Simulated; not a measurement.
# Ag, r2SCAN: a self-consistent calculation at fixed positions

Program: an electronic-structure code (development build), plane waves with its own PAW datasets. The system is an isolated atom, molecule or cluster in a periodic box.

## Input

Lengths are in Å, energies in eV and positions fractional. Keys for the starting density, mixing and convergence are left out.

```yaml
crystal:
  lattice:
    - [9.196673, 0.0, 0.0]
    - [0.0, 11.561884, 0.0]
    - [0.0, 0.0, 11.339359]
  atoms:
    - { symbol: Ag, position: [0.871175, 0.860539, 0.740765] }
kpoints:
  mp_grid: { grid: [1, 1, 1], shift: [0.0, 0.0, 0.0] }
magnetization:
  spin_polarized: false
scf:
  occupations: { method: fermi_dirac }
  lower_state_search: "off"
hamiltonian:
  pseudopotentials: { kind: paw }
  xc: r2scan
basis:
  ecutwfc: 500
```

## Result

- Free energy: -7600.8509 eV per cell, -7600.8509 eV per atom (its zero depends on the PAW datasets)
- Energy extrapolated to zero smearing: -7600.7816 eV per cell
- Valence electrons: 19
- k-points at the start of the run: 1
- Spin: not polarised

Electrons near each atom are the smooth valence density's integral over a sphere (radii in Å: Ag 1.40). The spheres may overlap, only waves up to 11 Å⁻¹ are summed, and the values aren't ionic charges.

| Atom | Electrons |
|---|---|
| Ag 1 | 17.81 |

Long-wave Fourier components of the smooth valence density, as its integral over the cell times exp(-iG·r), in electrons:

| h k l | d, Å | Re | Im |
|---|---|---|---|
| 0 1 0 | 11.562 | 11.8 | 14.1 |
| 0 0 1 | 11.339 | -1.07 | 18.3 |
| 1 0 0 | 9.197 | 12.5 | 13.1 |
| 0 1 1 | 8.096 | -14.3 | 10.6 |
| 0 1 -1 | 8.096 | 13.0 | -12.2 |
| 1 1 0 | 7.197 | -2.01 | 17.4 |
| 1 -1 0 | 7.197 | 17.5 | -1.17 |
| 1 0 1 | 7.143 | -13.4 | 11.3 |
| 1 0 -1 | 7.143 | 12.0 | -12.8 |
| 1 1 1 | 6.077 | -16.7 | -2.92 |
| 1 1 -1 | 6.077 | 17.0 | 0.97 |
| 1 -1 1 | 6.077 | 0.15 | 17.0 |
| 1 -1 -1 | 6.077 | -2.12 | -16.9 |
| 0 2 0 | 5.781 | -3.04 | 16.5 |

This state isn't known to be the ground state.
